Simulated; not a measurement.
# O4I2Pb2V2, a composed functional: a self-consistent calculation at fixed positions

Program: an electronic-structure code (development build), plane waves with its own PAW datasets. The cell is a known structure type with other elements put in, at an estimated volume. It was generated, and needn't be a real material.

## Input

Lengths are in Å, energies in eV and positions fractional. Keys for the starting density, mixing and convergence are left out.

```yaml
crystal:
  lattice:
    - [5.685757, 0.0, 0.0]
    - [2.842878, -6.589958, 0.0]
    - [0.0, 0.0, -5.471455]
  atoms:
    - { symbol: O, position: [0.251, 0.0, 0.0] }
    - { symbol: O, position: [0.749, 0.0, 0.5] }
    - { symbol: O, position: [0.749, 0.0, 0.0] }
    - { symbol: O, position: [0.251, 0.0, 0.5] }
    - { symbol: I, position: [0.748, 0.504, 0.75] }
    - { symbol: I, position: [0.252, 0.496, 0.25] }
    - { symbol: Pb, position: [0.0689, 0.8622, 0.75] }
    - { symbol: Pb, position: [0.9311, 0.1378, 0.25] }
    - { symbol: V, position: [0.3971, 0.2058, 0.75] }
    - { symbol: V, position: [0.6029, 0.7942, 0.25] }
kpoints:
  mp_grid: { grid: [4, 3, 4], shift: [0.0, 0.0, 0.5] }
magnetization:
  spin_polarized: false
scf:
  occupations: { method: fermi_dirac }
  lower_state_search: "off"
hamiltonian:
  pseudopotentials: { kind: paw }
  xc:
    exchange: { pbe: { weight: 1.0, kappa: 0.998, mu: 0.1273 } }
    correlation: { pbe: { weight: 1.0, beta: 0.0384 } }
basis:
  ecutwfc: 420
```

## Result

- Free energy: -46446.8904 eV per cell, -4644.6890 eV per atom (its zero depends on the PAW datasets)
- Energy extrapolated to zero smearing: -46446.6023 eV per cell
- Valence electrons: 112
- k-points at the start of the run: 14
- Spin: not polarised

Electrons near each atom are the smooth valence density's integral over a sphere (radii in Å: O 0.95, I 1.40, Pb 1.40, V 1.40). The spheres may overlap, only waves up to 11 Å⁻¹ are summed, and the values aren't ionic charges.

| Atom | Electrons |
|---|---|
| O 1 | 5.59 |
| O 2 | 5.59 |
| O 3 | 5.59 |
| O 4 | 5.59 |
| I 5 | 15.03 |
| I 6 | 15.03 |
| Pb 7 | 12.22 |
| Pb 8 | 12.22 |
| V 9 | 11.43 |
| V 10 | 11.43 |

Long-wave Fourier components of the smooth valence density, as its integral over the cell times exp(-iG·r), in electrons:

| h k l | d, Å | Re | Im |
|---|---|---|---|
| 0 1 0 | 6.590 | 14.6 | 0.00 |
| 1 0 0 | 5.221 | 2.16 | 0.00 |
| 1 1 0 | 5.221 | 2.16 | 0.00 |
| 0 1 1 | 4.210 | 3.29 | 0.00 |
| 0 1 -1 | 4.210 | -3.29 | 0.00 |
| 1 0 1 | 3.777 | -4.89 | 0.00 |
| 1 0 -1 | 3.777 | 4.89 | 0.00 |
| 1 1 1 | 3.777 | 4.89 | 0.00 |
| 1 1 -1 | 3.777 | -4.89 | 0.00 |
| 1 -1 0 | 3.476 | 11.4 | 0.00 |
| 1 2 0 | 3.476 | 11.4 | 0.00 |
| 0 2 0 | 3.295 | 23.1 | 0.00 |
| 1 2 1 | 2.934 | -49.0 | 0.00 |
| 1 2 -1 | 2.934 | 49.0 | 0.00 |

This state isn't known to be the ground state.
